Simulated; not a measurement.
# B2Rh6Dy2, a composed functional: a self-consistent calculation at fixed positions

Program: an electronic-structure code (development build), plane waves with its own PAW datasets. The cell is strained, with displaced atoms. It was generated, and needn't be a real material.

## Input

Lengths are in Å, energies in eV and positions fractional. Keys for the starting density, mixing and convergence are left out.

```yaml
crystal:
  lattice:
    - [8.740468, -0.335997, -0.326606]
    - [-0.167998, 4.078632, 0.229513]
    - [-0.163303, 0.229513, 4.0711]
  atoms:
    - { symbol: B, position: [0.245137, 0.490449, 0.500789] }
    - { symbol: B, position: [0.746275, 0.472763, 0.497587] }
    - { symbol: Rh, position: [0.993374, 0.496035, 0.540685] }
    - { symbol: Rh, position: [0.496877, 0.513259, 0.449932] }
    - { symbol: Rh, position: [0.270771, 0.985224, 0.487977] }
    - { symbol: Rh, position: [0.778986, 0.030084, 0.488144] }
    - { symbol: Rh, position: [0.247867, 0.503998, 0.9881] }
    - { symbol: Rh, position: [0.763078, 0.476117, 0.977973] }
    - { symbol: Dy, position: [0.006955, 0.94172, 0.013347] }
    - { symbol: Dy, position: [0.476503, 0.008104, 0.995203] }
kpoints:
  mp_grid: { grid: [2, 5, 5], shift: [0.5, 0.5, 0.5] }
magnetization:
  spin_polarized: false
scf:
  occupations: { method: fermi_dirac, width: 0.0168 }
  lower_state_search: standard
hamiltonian:
  pseudopotentials: { kind: paw }
  xc: { exchange: r2scan, correlation: pbe }
basis:
  ecutwfc: 500
```

## Result

- Free energy: -60030.1199 eV per cell, -6003.0120 eV per atom (its zero depends on the PAW datasets)
- Energy extrapolated to zero smearing: -60030.1032 eV per cell
- Valence electrons: 148
- k-points at the start of the run: 25
- Spin: not polarised

Electrons near each atom are the smooth valence density's integral over a sphere (radii in Å: B 1.15, Rh 1.40, Dy 1.40). The spheres may overlap, only waves up to 11 Å⁻¹ are summed, and the values aren't ionic charges.

| Atom | Electrons |
|---|---|
| B 1 | 3.44 |
| B 2 | 3.66 |
| Rh 3 | 16.59 |
| Rh 4 | 16.47 |
| Rh 5 | 16.71 |
| Rh 6 | 16.68 |
| Rh 7 | 16.72 |
| Rh 8 | 16.62 |
| Dy 9 | 18.03 |
| Dy 10 | 18.05 |

Long-wave Fourier components of the smooth valence density, as its integral over the cell times exp(-iG·r), in electrons:

| h k l | d, Å | Re | Im |
|---|---|---|---|
| 1 0 0 | 8.702 | 2.54 | -3.38 |
| 2 0 0 | 4.351 | 0.71 | 14.8 |
| 0 1 0 | 4.051 | -1.02 | 2.07 |
| 0 0 1 | 4.044 | 1.01 | -0.73 |
| 1 -1 0 | 3.780 | -7.50 | -6.93 |
| 1 0 -1 | 3.771 | 1.44 | -8.66 |
| 1 1 0 | 3.574 | 4.51 | 0.73 |
| 1 0 1 | 3.572 | -0.51 | 2.41 |
| 2 -1 0 | 3.079 | 4.79 | -0.54 |
| 2 0 -1 | 3.073 | 5.91 | -1.61 |
| 0 1 1 | 3.030 | 6.00 | -0.54 |
| 1 -1 -1 | 2.963 | -1.46 | -0.73 |
| 3 0 0 | 2.901 | -3.40 | -5.18 |
| 2 0 1 | 2.863 | 5.52 | -5.50 |

This state isn't known to be the ground state.
